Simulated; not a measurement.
# MgAgLiSn, r2SCAN: a self-consistent calculation at fixed positions

Program: an electronic-structure code (development build), plane waves with its own PAW datasets. The cell is disordered. It was generated, and needn't be a real material.

## Input

Lengths are in Å, energies in eV and positions fractional. Keys for the starting density, mixing and convergence are left out.

```yaml
crystal:
  lattice:
    - [4.255957, -0.160382, -0.046927]
    - [-0.48686, 4.539779, 1.470875]
    - [-0.729584, 0.316167, 4.144767]
  atoms:
    - { symbol: Mg, position: [0.141044, 0.244908, 0.229619] }
    - { symbol: Ag, position: [0.956944, 0.768494, 0.77267] }
    - { symbol: Li, position: [0.712766, 0.270833, 0.650925] }
    - { symbol: Sn, position: [0.420363, 0.760179, 0.314173] }
kpoints:
  mp_grid: { grid: [4, 4, 5], shift: [0.5, 0.0, 0.0] }
magnetization:
  spin_polarized: false
scf:
  occupations: { method: fermi_dirac }
  lower_state_search: "off"
hamiltonian:
  pseudopotentials: { kind: paw }
  xc: r2scan
basis:
  ecutwfc: 500
```

## Result

- Free energy: -15773.5432 eV per cell, -3943.3858 eV per atom (its zero depends on the PAW datasets)
- Energy extrapolated to zero smearing: -15773.5201 eV per cell
- Valence electrons: 46
- k-points at the start of the run: 40
- Spin: not polarised

Electrons near each atom are the smooth valence density's integral over a sphere (radii in Å: Mg 1.40, Ag 1.40, Li 1.40, Sn 1.40). The spheres may overlap, only waves up to 11 Å⁻¹ are summed, and the values aren't ionic charges.

| Atom | Electrons |
|---|---|
| Mg 1 | 9.12 |
| Ag 2 | 18.23 |
| Li 3 | 2.85 |
| Sn 4 | 12.41 |

Long-wave Fourier components of the smooth valence density, as its integral over the cell times exp(-iG·r), in electrons:

| h k l | d, Å | Re | Im |
|---|---|---|---|
| 0 1 0 | 4.405 | 2.41 | 15.6 |
| 1 0 0 | 4.173 | 10.2 | -5.01 |
| 0 0 1 | 3.846 | -2.03 | -0.60 |
| 0 1 1 | 3.651 | -11.1 | -0.90 |
| 1 -1 0 | 3.150 | 4.39 | -1.27 |
| 1 -1 -1 | 3.067 | -18.9 | -5.35 |
| 1 0 -1 | 3.057 | 19.5 | -13.8 |
| 1 1 0 | 2.922 | -1.99 | 0.59 |
| 1 0 1 | 2.644 | -7.87 | 12.4 |
| 1 1 1 | 2.511 | -23.6 | 5.18 |
| 0 1 -1 | 2.475 | 9.56 | -1.43 |
| 0 2 1 | 2.322 | -1.18 | 0.61 |
| 0 2 0 | 2.203 | -22.3 | 2.91 |
| 1 -2 -1 | 2.189 | -17.3 | 7.74 |

This state isn't known to be the ground state.
